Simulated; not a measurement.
# Cu2Ga2Se4, RPBE +U with spin-orbit coupling: a self-consistent calculation at fixed positions

Program: an electronic-structure code (development build), plane waves with its own PAW datasets. The cell is strained, with displaced atoms. It was generated, and needn't be a real material.

## Input

Lengths are in Å, energies in eV and positions fractional. Keys for the starting density, mixing and convergence are left out.

```yaml
crystal:
  lattice:
    - [0.151002, 5.542828, 0.07365]
    - [5.725372, 0.151002, 0.025294]
    - [2.913371, 2.774655, -5.374537]
  atoms:
    - { symbol: Cu, position: [0.99501, 0.991114, 0.015551], spin: 1, spin_axis: [0.43395, 0.41329, -0.80055] }
    - { symbol: Cu, position: [0.748656, 0.256608, 0.519234], spin: 1, spin_axis: [0.43395, 0.41329, -0.80055] }
    - { symbol: Ga, position: [0.512511, 0.539029, 0.996219] }
    - { symbol: Ga, position: [0.251782, 0.710393, 0.50356] }
    - { symbol: Se, position: [0.371779, 0.387486, 0.726675] }
    - { symbol: Se, position: [0.62613, 0.118278, 0.239923] }
    - { symbol: Se, position: [0.870925, 0.862674, 0.759465] }
    - { symbol: Se, position: [0.167189, 0.628653, 0.199287] }
kpoints:
  mp_grid: { grid: [4, 4, 4], shift: [0.5, 0.5, 0.5] }
magnetization:
  noncollinear: true
  spin_orbit: true
scf:
  occupations: { method: fermi_dirac, width: 0.0219 }
hamiltonian:
  pseudopotentials: { kind: paw_fr }
  xc: rpbe
  hubbard:
    sites: [{ species: Cu, l: d, u_eff: 1.09 }]
    projectors: all-electron-ortho-atomic
total_charge: 2
basis:
  ecutwfc: 420
```

## Result

- Free energy: -42757.6459 eV per cell, -5344.7057 eV per atom (its zero depends on the PAW datasets)
- Energy extrapolated to zero smearing: -42757.6417 eV per cell
- Valence electrons: 126
- k-points at the start of the run: 64
- Spin: spinor wavefunctions, with every site's spin moment under 0.01 μB

Electrons near each atom are the smooth valence density's integral over a sphere (radii in Å: Cu 1.40, Ga 1.40, Se 1.40). The spheres may overlap, only waves up to 11 Å⁻¹ are summed, and the values aren't ionic charges.

| Atom | Electrons |
|---|---|
| Cu 1 | 18.51 |
| Cu 2 | 18.35 |
| Ga 3 | 12.49 |
| Ga 4 | 12.22 |
| Se 5 | 15.21 |
| Se 6 | 14.92 |
| Se 7 | 15.05 |
| Se 8 | 15.32 |

Eigenvalues of the Hubbard occupation matrices (spin and orbital together):

- Cu 1 3d: 0.91 0.91 0.96 0.96 0.97 0.97 0.99 0.99 0.99 0.99
- Cu 2 3d: 0.93 0.93 0.95 0.95 0.96 0.96 0.99 0.99 0.99 0.99

Long-wave Fourier components of the smooth valence density, as its integral over the cell times exp(-iG·r), in electrons:

| h k l | d, Å | Re | Im |
|---|---|---|---|
| 0 0 1 | 5.422 | 4.10 | 1.46 |
| 0 1 0 | 5.075 | 1.97 | -0.55 |
| 0 1 1 | 5.042 | 9.77 | 9.70 |
| 1 0 0 | 4.984 | 2.87 | 5.28 |
| 1 0 1 | 4.879 | 6.21 | -4.36 |
| 1 1 1 | 4.088 | -0.05 | -3.00 |
| 1 -1 0 | 3.875 | 0.53 | 7.32 |
| 1 1 0 | 3.304 | 50.7 | 45.5 |
| 1 1 2 | 3.226 | 55.7 | -50.7 |
| 1 -1 -1 | 3.172 | 39.9 | -40.3 |
| 1 -1 1 | 3.134 | 44.8 | 40.5 |
| 0 1 -1 | 3.067 | 7.90 | 16.1 |
| 1 0 -1 | 3.064 | 11.5 | -5.96 |
| 0 1 2 | 3.045 | -0.61 | 0.89 |

This state isn't known to be the ground state.
